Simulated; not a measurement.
# S4CdI2, a composed functional: a self-consistent calculation at fixed positions

Program: an electronic-structure code (development build), plane waves with its own PAW datasets. The cell is a known structure type with other elements put in, then strained and with its atoms displaced. It was generated, and needn't be a real material.

## Input

Lengths are in Å, energies in eV and positions fractional. Keys for the starting density, mixing and convergence are left out.

```yaml
crystal:
  lattice:
    - [0.014165, 6.289032, 0.028267]
    - [6.29855, 0.014165, -0.018051]
    - [3.173098, 3.125384, -5.938574]
  atoms:
    - { symbol: S, position: [0.36671, 0.383254, 0.732626] }
    - { symbol: S, position: [0.621946, 0.083689, 0.265913] }
    - { symbol: S, position: [0.8973, 0.860839, 0.750825] }
    - { symbol: S, position: [0.118816, 0.619321, 0.262471] }
    - { symbol: Cd, position: [0.497285, 0.491098, 0.017433] }
    - { symbol: I, position: [0.749375, 0.248505, 0.498664] }
    - { symbol: I, position: [0.005793, 0.997071, 0.995673] }
kpoints:
  mp_grid: { grid: [3, 3, 3], shift: [0.5, 0.5, 0.0] }
magnetization:
  spin_polarized: false
scf:
  occupations: { method: fermi_dirac }
  lower_state_search: "off"
hamiltonian:
  pseudopotentials: { kind: paw }
  xc: { exchange: r2scan, correlation: pbe }
basis:
  ecutwfc: 500
```

## Result

- Free energy: -26940.1799 eV per cell, -3848.5971 eV per atom (its zero depends on the PAW datasets)
- Energy extrapolated to zero smearing: -26940.0896 eV per cell
- Valence electrons: 78
- k-points at the start of the run: 14
- Spin: not polarised

Electrons near each atom are the smooth valence density's integral over a sphere (radii in Å: S 1.32, Cd 1.40, I 1.40). The spheres may overlap, only waves up to 11 Å⁻¹ are summed, and the values aren't ionic charges.

| Atom | Electrons |
|---|---|
| S 1 | 5.09 |
| S 2 | 5.11 |
| S 3 | 5.11 |
| S 4 | 5.14 |
| Cd 5 | 18.46 |
| I 6 | 14.89 |
| I 7 | 14.88 |

Long-wave Fourier components of the smooth valence density, as its integral over the cell times exp(-iG·r), in electrons:

| h k l | d, Å | Re | Im |
|---|---|---|---|
| 0 0 1 | 5.943 | 16.1 | -1.64 |
| 1 0 0 | 5.579 | -2.67 | 12.7 |
| 0 1 1 | 5.579 | -2.91 | 14.9 |
| 0 1 0 | 5.552 | -3.03 | -13.4 |
| 1 0 1 | 5.538 | -1.91 | -11.6 |
| 1 1 1 | 4.460 | 16.1 | -0.26 |
| 1 -1 0 | 4.440 | 16.0 | -0.80 |
| 1 -1 -1 | 3.575 | 36.6 | -13.3 |
| 1 1 0 | 3.571 | 36.6 | 14.3 |
| 1 1 2 | 3.564 | 37.9 | -14.6 |
| 1 -1 1 | 3.540 | 38.6 | 10.4 |
| 1 0 -1 | 3.366 | -3.66 | -13.5 |
| 0 1 2 | 3.362 | -3.72 | -7.88 |
| 0 1 -1 | 3.345 | -3.41 | 9.17 |

This state isn't known to be the ground state.
